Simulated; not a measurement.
# Rh4Si12, r2SCAN: a self-consistent calculation at fixed positions

Program: an electronic-structure code (development build), plane waves with its own PAW datasets. The cell is a known structure type with other elements put in, then strained and with its atoms displaced. It was generated, and needn't be a real material.

## Input

Lengths are in Å, energies in eV and positions fractional. Keys for the starting density, mixing and convergence are left out.

```yaml
crystal:
  lattice:
    - [5.995502, -0.076908, -0.029614]
    - [-0.076908, 6.294173, 0.052872]
    - [-0.030681, 0.054777, 6.654017]
  atoms:
    - { symbol: Rh, position: [0.342482, 0.353492, 0.004819] }
    - { symbol: Rh, position: [0.173052, 0.842104, 0.49427] }
    - { symbol: Rh, position: [0.632373, 0.654192, 0.986856] }
    - { symbol: Rh, position: [0.825596, 0.164731, 0.510138] }
    - { symbol: Si, position: [0.991394, 0.5036, 0.037656] }
    - { symbol: Si, position: [0.996251, 0.478624, 0.494922] }
    - { symbol: Si, position: [0.50375, 0.985583, 0.48865] }
    - { symbol: Si, position: [0.504197, 0.998611, 0.998853] }
    - { symbol: Si, position: [0.172493, 0.15023, 0.272506] }
    - { symbol: Si, position: [0.339769, 0.663508, 0.755609] }
    - { symbol: Si, position: [0.840511, 0.847504, 0.26255] }
    - { symbol: Si, position: [0.644832, 0.347693, 0.762376] }
    - { symbol: Si, position: [0.663373, 0.358777, 0.256626] }
    - { symbol: Si, position: [0.85553, 0.850818, 0.733083] }
    - { symbol: Si, position: [0.349744, 0.658152, 0.239055] }
    - { symbol: Si, position: [0.148365, 0.146264, 0.728595] }
kpoints:
  mp_grid: { grid: [3, 3, 3], shift: [0.0, 0.0, 0.0] }
magnetization:
  spin_polarized: false
scf:
  occupations: { method: gaussian, width: 0.0334 }
  lower_state_search: "off"
hamiltonian:
  pseudopotentials: { kind: paw }
  xc: r2scan
basis:
  ecutwfc: 500
```

## Result

- Free energy: -33324.3662 eV per cell, -2082.7729 eV per atom (its zero depends on the PAW datasets)
- Energy extrapolated to zero smearing: -33324.3633 eV per cell
- Valence electrons: 116
- k-points at the start of the run: 14
- Spin: not polarised

Electrons near each atom are the smooth valence density's integral over a sphere (radii in Å: Rh 1.40, Si 1.40). The spheres may overlap, only waves up to 11 Å⁻¹ are summed, and the values aren't ionic charges.

| Atom | Electrons |
|---|---|
| Rh 1 | 16.89 |
| Rh 2 | 17.10 |
| Rh 3 | 17.02 |
| Rh 4 | 17.16 |
| Si 5 | 3.47 |
| Si 6 | 3.55 |
| Si 7 | 3.90 |
| Si 8 | 3.40 |
| Si 9 | 3.41 |
| Si 10 | 3.54 |
| Si 11 | 3.29 |
| Si 12 | 3.43 |
| Si 13 | 3.49 |
| Si 14 | 3.39 |
| Si 15 | 3.51 |
| Si 16 | 3.39 |

Long-wave Fourier components of the smooth valence density, as its integral over the cell times exp(-iG·r), in electrons:

| h k l | d, Å | Re | Im |
|---|---|---|---|
| 0 0 1 | 6.653 | -1.03 | 0.19 |
| 0 1 0 | 6.292 | -1.44 | 0.40 |
| 1 0 0 | 5.994 | -4.60 | -1.20 |
| 0 1 1 | 4.609 | -31.4 | 1.68 |
| 0 1 -1 | 4.534 | -31.1 | 0.55 |
| 1 0 -1 | 4.474 | -27.7 | -0.80 |
| 1 0 1 | 4.433 | -31.9 | -1.74 |
| 1 -1 0 | 4.395 | 10.0 | 2.41 |
| 1 1 0 | 4.287 | 16.3 | -1.68 |
| 1 -1 -1 | 3.698 | 37.7 | 1.61 |
| 1 -1 1 | 3.637 | 34.9 | 3.56 |
| 1 1 1 | 3.611 | -29.8 | 1.86 |
| 1 1 -1 | 3.596 | -31.5 | -0.70 |
| 0 0 2 | 3.327 | 41.0 | 0.45 |

This state isn't known to be the ground state.
